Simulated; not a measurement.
# Tl2K2O2, PBE: a self-consistent calculation at fixed positions

Program: an electronic-structure code (development build), plane waves with its own PAW datasets. The cell matches entry 1528008 of the Crystallography Open Database, at 0.995 times its volume per atom.

## Input

Lengths are in Å, energies in eV and positions fractional. Keys for the starting density, mixing and convergence are left out.

```yaml
crystal:
  lattice:
    - [0.0, 3.615373, 0.0]
    - [6.425, -1.807686, 0.0]
    - [1.782545, 0.0, -6.017773]
  atoms:
    - { symbol: Tl, position: [0.362, 0.724, 0.851] }
    - { symbol: Tl, position: [0.638, 0.276, 0.149] }
    - { symbol: K, position: [0.128, 0.256, 0.654] }
    - { symbol: K, position: [0.872, 0.744, 0.346] }
    - { symbol: O, position: [0.748, 0.496, 0.76] }
    - { symbol: O, position: [0.252, 0.504, 0.24] }
kpoints:
  mp_grid: { grid: [5, 3, 3], shift: [0.5, 0.0, 0.0] }
magnetization:
  spin_polarized: false
scf:
  occupations: { method: fermi_dirac }
  lower_state_search: "off"
hamiltonian:
  pseudopotentials: { kind: paw }
  xc: pbe
basis:
  ecutwfc: 420
```

## Result

- Free energy: -27099.4113 eV per cell, -4516.5685 eV per atom (its zero depends on the PAW datasets)
- Energy extrapolated to zero smearing: -27099.4112 eV per cell
- Valence electrons: 56
- k-points at the start of the run: 23
- Spin: not polarised

Electrons near each atom are the smooth valence density's integral over a sphere (radii in Å: Tl 1.40, K 1.40, O 0.95). The spheres may overlap, only waves up to 11 Å⁻¹ are summed, and the values aren't ionic charges.

| Atom | Electrons |
|---|---|
| Tl 1 | 11.25 |
| Tl 2 | 11.25 |
| K 3 | 7.90 |
| K 4 | 7.90 |
| O 5 | 5.54 |
| O 6 | 5.54 |

Long-wave Fourier components of the smooth valence density, as its integral over the cell times exp(-iG·r), in electrons:

| h k l | d, Å | Re | Im |
|---|---|---|---|
| 0 1 0 | 6.160 | -15.6 | 0.00 |
| 0 0 1 | 6.018 | 5.05 | 0.00 |
| 0 1 1 | 5.087 | -6.55 | 0.00 |
| 0 1 -1 | 3.799 | 1.56 | 0.00 |
| 1 -1 0 | 3.469 | -2.65 | 0.00 |
| 1 0 0 | 3.469 | -2.65 | 0.00 |
| 0 2 1 | 3.126 | 0.69 | 0.00 |
| 1 0 1 | 3.115 | -3.98 | 0.00 |
| 1 -1 -1 | 3.115 | -3.98 | 0.00 |
| 0 2 0 | 3.080 | -14.6 | 0.00 |
| 0 1 2 | 3.069 | -13.1 | 0.00 |
| 0 0 2 | 3.009 | -17.0 | 0.00 |
| 1 0 -1 | 2.907 | -14.2 | 0.00 |
| 1 -1 1 | 2.907 | -14.2 | 0.00 |

This state isn't known to be the ground state.
